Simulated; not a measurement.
# TeS, r2SCAN: a self-consistent calculation at fixed positions

Program: an electronic-structure code (development build), plane waves with its own PAW datasets. The cell is a known structure type with other elements put in, at an estimated volume. It was generated, and needn't be a real material.

## Input

Lengths are in Å, energies in eV and positions fractional. Keys for the starting density, mixing and convergence are left out.

```yaml
crystal:
  lattice:
    - [0.0, 3.126742, 3.126742]
    - [3.126742, 0.0, 3.126742]
    - [3.126742, 3.126742, 0.0]
  atoms:
    - { symbol: Te, position: [0.25, 0.25, 0.25] }
    - { symbol: S, position: [0.0, 0.0, 0.0] }
kpoints:
  mp_grid: { grid: [5, 5, 5], shift: [0.0, 0.0, 0.0] }
magnetization:
  spin_polarized: false
scf:
  occupations: { method: fermi_dirac, width: 0.102 }
  lower_state_search: "off"
hamiltonian:
  pseudopotentials: { kind: paw }
  xc: r2scan
basis:
  ecutwfc: 500
```

## Result

- Free energy: -7899.1132 eV per cell, -3949.5566 eV per atom (its zero depends on the PAW datasets)
- Energy extrapolated to zero smearing: -7899.0794 eV per cell
- Valence electrons: 22
- k-points at the start of the run: 10
- Spin: not polarised

Electrons near each atom are the smooth valence density's integral over a sphere (radii in Å: Te 1.40, S 1.32). The spheres may overlap, only waves up to 11 Å⁻¹ are summed, and the values aren't ionic charges.

| Atom | Electrons |
|---|---|
| Te 1 | 13.93 |
| S 2 | 5.16 |

Long-wave Fourier components of the smooth valence density, as its integral over the cell times exp(-iG·r), in electrons:

| h k l | d, Å | Re | Im |
|---|---|---|---|
| 0 0 1 | 3.611 | 3.34 | -10.7 |
| 0 1 0 | 3.611 | 3.34 | -10.7 |
| 1 0 0 | 3.611 | 3.34 | -10.7 |
| 1 1 1 | 3.611 | 3.34 | 10.7 |
| 0 1 1 | 3.127 | -6.91 | 0.00 |
| 1 0 1 | 3.127 | -6.91 | 0.00 |
| 1 1 0 | 3.127 | -6.91 | 0.00 |
| 0 1 -1 | 2.211 | 8.01 | 0.00 |
| 1 0 -1 | 2.211 | 8.01 | 0.00 |
| 1 1 2 | 2.211 | 8.01 | 0.00 |
| 1 -1 0 | 2.211 | 8.01 | 0.00 |
| 1 2 1 | 2.211 | 8.01 | 0.00 |
| 2 1 1 | 2.211 | 8.01 | 0.00 |
| 0 1 2 | 1.885 | 0.55 | 5.53 |

This state isn't known to be the ground state.
